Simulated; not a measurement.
# Ni2F6, a composed functional: a self-consistent calculation at fixed positions

Program: an electronic-structure code (development build), plane waves with its own PAW datasets. The cell is a known structure type with other elements put in, then strained and with its atoms displaced. It was generated, and needn't be a real material.

## Input

Lengths are in Å, energies in eV and positions fractional. Keys for the starting density, mixing and convergence are left out.

```yaml
crystal:
  lattice:
    - [2.579036, 4.304627, -0.077782]
    - [-2.432163, 4.21983, 0.048856]
    - [-0.162389, -2.856441, 4.352859]
  atoms:
    - { symbol: Ni, position: [0.50612, 0.51938, 0.481171] }
    - { symbol: Ni, position: [0.994096, 0.99471, 0.006316] }
    - { symbol: F, position: [0.210792, 0.645983, 0.758504] }
    - { symbol: F, position: [0.871283, 0.216441, 0.770883] }
    - { symbol: F, position: [0.625353, 0.86328, 0.722395] }
    - { symbol: F, position: [0.76743, 0.421693, 0.249038] }
    - { symbol: F, position: [0.053098, 0.818926, 0.222576] }
    - { symbol: F, position: [0.37493, 0.090398, 0.232888] }
kpoints:
  mp_grid: { grid: [5, 5, 4], shift: [0.0, 0.5, 0.0] }
magnetization:
  spin_polarized: false
scf:
  occupations: { method: cold, width: 0.0922 }
  lower_state_search: "off"
hamiltonian:
  pseudopotentials: { kind: paw }
  xc:
    exchange: { pbe: { weight: 1.0, kappa: 0.941, mu: 0.2676 } }
    correlation: pbe
basis:
  ecutwfc: 420
```

## Result

- Free energy: -16594.8014 eV per cell, -2074.3502 eV per atom (its zero depends on the PAW datasets)
- Energy extrapolated to zero smearing: -16594.8024 eV per cell
- Valence electrons: 78
- k-points at the start of the run: 51
- Spin: not polarised

Electrons near each atom are the smooth valence density's integral over a sphere (radii in Å: Ni 1.38, F 0.96). The spheres may overlap, only waves up to 11 Å⁻¹ are summed, and the values aren't ionic charges.

| Atom | Electrons |
|---|---|
| Ni 1 | 17.61 |
| Ni 2 | 20.28 |
| F 3 | 6.65 |
| F 4 | 6.77 |
| F 5 | 6.74 |
| F 6 | 6.63 |
| F 7 | 6.90 |
| F 8 | 6.67 |

Long-wave Fourier components of the smooth valence density, as its integral over the cell times exp(-iG·r), in electrons:

| h k l | d, Å | Re | Im |
|---|---|---|---|
| 0 0 1 | 4.339 | 1.90 | -2.37 |
| 1 0 0 | 4.093 | 3.48 | 3.71 |
| 0 1 0 | 4.092 | 3.93 | 5.17 |
| 1 1 -1 | 4.056 | 6.33 | 3.73 |
| 1 0 -1 | 3.717 | 33.3 | -1.81 |
| 1 1 0 | 3.555 | 31.5 | -2.72 |
| 0 1 -1 | 3.495 | 32.0 | -2.31 |
| 0 1 1 | 2.637 | 21.7 | -1.36 |
| 1 1 -2 | 2.593 | 19.7 | -4.68 |
| 1 0 1 | 2.555 | 23.7 | -0.59 |
| 2 1 -1 | 2.507 | 13.4 | -1.76 |
| 1 -1 0 | 2.502 | 14.2 | -1.74 |
| 1 2 -1 | 2.435 | 4.92 | -2.66 |
| 1 0 -2 | 2.286 | -1.87 | 1.47 |

This state isn't known to be the ground state.
